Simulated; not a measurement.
# SnBaO3, a composed functional: a self-consistent calculation at fixed positions

Program: an electronic-structure code (development build), plane waves with its own PAW datasets. The cell matches entry 1538370 of the Crystallography Open Database, at 1.031 times its volume per atom.

## Input

Lengths are in Å, energies in eV and positions fractional. Keys for the starting density, mixing and convergence are left out.

```yaml
crystal:
  lattice:
    - [4.149955, 0.0, 0.0]
    - [0.0, 4.149955, 0.0]
    - [0.0, 0.0, 4.149955]
  atoms:
    - { symbol: Sn, position: [0.0, 0.0, 0.0] }
    - { symbol: Ba, position: [0.5, 0.5, 0.5] }
    - { symbol: O, position: [0.5, 0.0, 0.0] }
    - { symbol: O, position: [0.0, 0.5, 0.0] }
    - { symbol: O, position: [0.0, 0.0, 0.5] }
kpoints:
  mp_grid: { grid: [3, 3, 3], shift: [0, 0, 0] }
magnetization:
  spin_polarized: false
scf:
  occupations: { method: methfessel_paxton, width: 0.0467 }
hamiltonian:
  pseudopotentials: { kind: paw }
  xc:
    exchange: hjs_pbesol
    correlation: pbesol
    exx: { coeff: 0.27, omega: 0.193 }
basis:
  ecutwfc: 420
```

## Result

The hybrid ran on the mesh above. Its free energy and density were then corrected to a 4×4×4 mesh, by adding the change that a PBEsol run showed between the two meshes.

- Free energy: -13561.2702 eV per cell, -2712.2540 eV per atom (its zero depends on the PAW datasets)
- Valence electrons: 42
- k-points at the start of the run: 4
- Spin: not polarised

Electrons near each atom are the smooth valence density's integral over a sphere (radii in Å: Sn 1.40, Ba 1.40, O 0.95). The spheres may overlap, only waves up to 11 Å⁻¹ are summed, and the values aren't ionic charges.

| Atom | Electrons |
|---|---|
| Sn 1 | 12.62 |
| Ba 2 | 7.35 |
| O 3 | 5.73 |
| O 4 | 5.73 |
| O 5 | 5.73 |

Long-wave Fourier components of the smooth valence density, as its integral over the cell times exp(-iG·r), in electrons:

| h k l | d, Å | Re | Im |
|---|---|---|---|
| 0 0 1 | 4.150 | 9.80 | 0.00 |
| 0 1 0 | 4.150 | 9.80 | 0.00 |
| 1 0 0 | 4.150 | 9.80 | 0.00 |
| 0 1 1 | 2.934 | 6.64 | 0.00 |
| 0 1 -1 | 2.934 | 6.64 | 0.00 |
| 1 0 1 | 2.934 | 6.64 | 0.00 |
| 1 0 -1 | 2.934 | 6.64 | 0.00 |
| 1 1 0 | 2.934 | 6.64 | 0.00 |
| 1 -1 0 | 2.934 | 6.64 | 0.00 |
| 1 1 1 | 2.396 | -6.80 | 0.00 |
| 1 1 -1 | 2.396 | -6.80 | 0.00 |
| 1 -1 1 | 2.396 | -6.80 | 0.00 |
| 1 -1 -1 | 2.396 | -6.80 | 0.00 |
| 0 0 2 | 2.075 | 16.3 | 0.00 |

This state isn't known to be the ground state.
